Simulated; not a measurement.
# Cd8Na4Ti2, r2SCAN: a self-consistent calculation at fixed positions

Program: an electronic-structure code (development build), plane waves with its own PAW datasets. The cell is a crystal's, with a point defect. It was generated, and needn't be a real material.

## Input

Lengths are in Å, energies in eV and positions fractional. Keys for the starting density, mixing and convergence are left out.

```yaml
crystal:
  lattice:
    - [7.079834, -0.017457, -0.032534]
    - [-0.030149, 12.121028, -0.020288]
    - [-0.018071, -0.006525, 3.890275]
  atoms:
    - { symbol: Cd, position: [0.238568, 0.539362, 0.005278] }
    - { symbol: Cd, position: [0.76921, 0.454532, 0.985998] }
    - { symbol: Cd, position: [0.736367, 0.946145, 0.008983] }
    - { symbol: Cd, position: [0.261079, 0.044929, 0.992159] }
    - { symbol: Na, position: [0.120261, 0.299029, 0.509396] }
    - { symbol: Cd, position: [0.877859, 0.697878, 0.506004] }
    - { symbol: Cd, position: [0.624572, 0.203445, 0.489102] }
    - { symbol: Cd, position: [0.364828, 0.803259, 0.494389] }
    - { symbol: Na, position: [0.420386, 0.317491, 0.973333] }
    - { symbol: Na, position: [0.578094, 0.682002, 0.027442] }
    - { symbol: Na, position: [0.912404, 0.180515, 0.982637] }
    - { symbol: Cd, position: [0.080281, 0.822194, 0.980507] }
    - { symbol: Ti, position: [0.011786, 0.49641, 0.515292] }
    - { symbol: Ti, position: [0.501511, 0.003584, 0.511284] }
kpoints:
  mp_grid: { grid: [3, 2, 5], shift: [0.0, 0.5, 0.0] }
magnetization:
  spin_polarized: false
scf:
  occupations: { method: fermi_dirac, width: 0.0658 }
  lower_state_search: "off"
hamiltonian:
  pseudopotentials: { kind: paw }
  xc: r2scan
basis:
  ecutwfc: 500
```

## Result

- Free energy: -77101.0184 eV per cell, -5507.2156 eV per atom (its zero depends on the PAW datasets)
- Energy extrapolated to zero smearing: -77100.9542 eV per cell
- Valence electrons: 220
- k-points at the start of the run: 15
- Spin: not polarised

Electrons near each atom are the smooth valence density's integral over a sphere (radii in Å: Cd 1.40, Na 1.40, Ti 1.40). The spheres may overlap, only waves up to 11 Å⁻¹ are summed, and the values aren't ionic charges.

| Atom | Electrons |
|---|---|
| Cd 1 | 18.86 |
| Cd 2 | 18.81 |
| Cd 3 | 18.81 |
| Cd 4 | 18.83 |
| Na 5 | 8.40 |
| Cd 6 | 18.81 |
| Cd 7 | 18.84 |
| Cd 8 | 18.83 |
| Na 9 | 8.38 |
| Na 10 | 8.37 |
| Na 11 | 8.36 |
| Cd 12 | 18.79 |
| Ti 13 | 10.92 |
| Ti 14 | 10.91 |

Long-wave Fourier components of the smooth valence density, as its integral over the cell times exp(-iG·r), in electrons:

| h k l | d, Å | Re | Im |
|---|---|---|---|
| 0 1 0 | 12.121 | 7.58 | 19.2 |
| 1 0 0 | 7.080 | 3.28 | 0.89 |
| 1 -1 0 | 6.127 | -35.4 | -19.3 |
| 1 1 0 | 6.100 | -13.8 | 10.7 |
| 0 2 0 | 6.060 | 4.15 | 5.64 |
| 1 -2 0 | 4.615 | -2.24 | -8.17 |
| 1 2 0 | 4.593 | 3.89 | -1.62 |
| 0 3 0 | 4.040 | -18.2 | -4.99 |
| 0 0 1 | 3.890 | 27.8 | 4.28 |
| 0 1 -1 | 3.708 | -0.55 | 1.04 |
| 0 1 1 | 3.700 | 2.73 | -0.43 |
| 2 0 0 | 3.540 | -24.3 | 1.17 |
| 1 -3 0 | 3.517 | -13.3 | 15.9 |
| 1 3 0 | 3.502 | -27.4 | 3.06 |

This state isn't known to be the ground state.
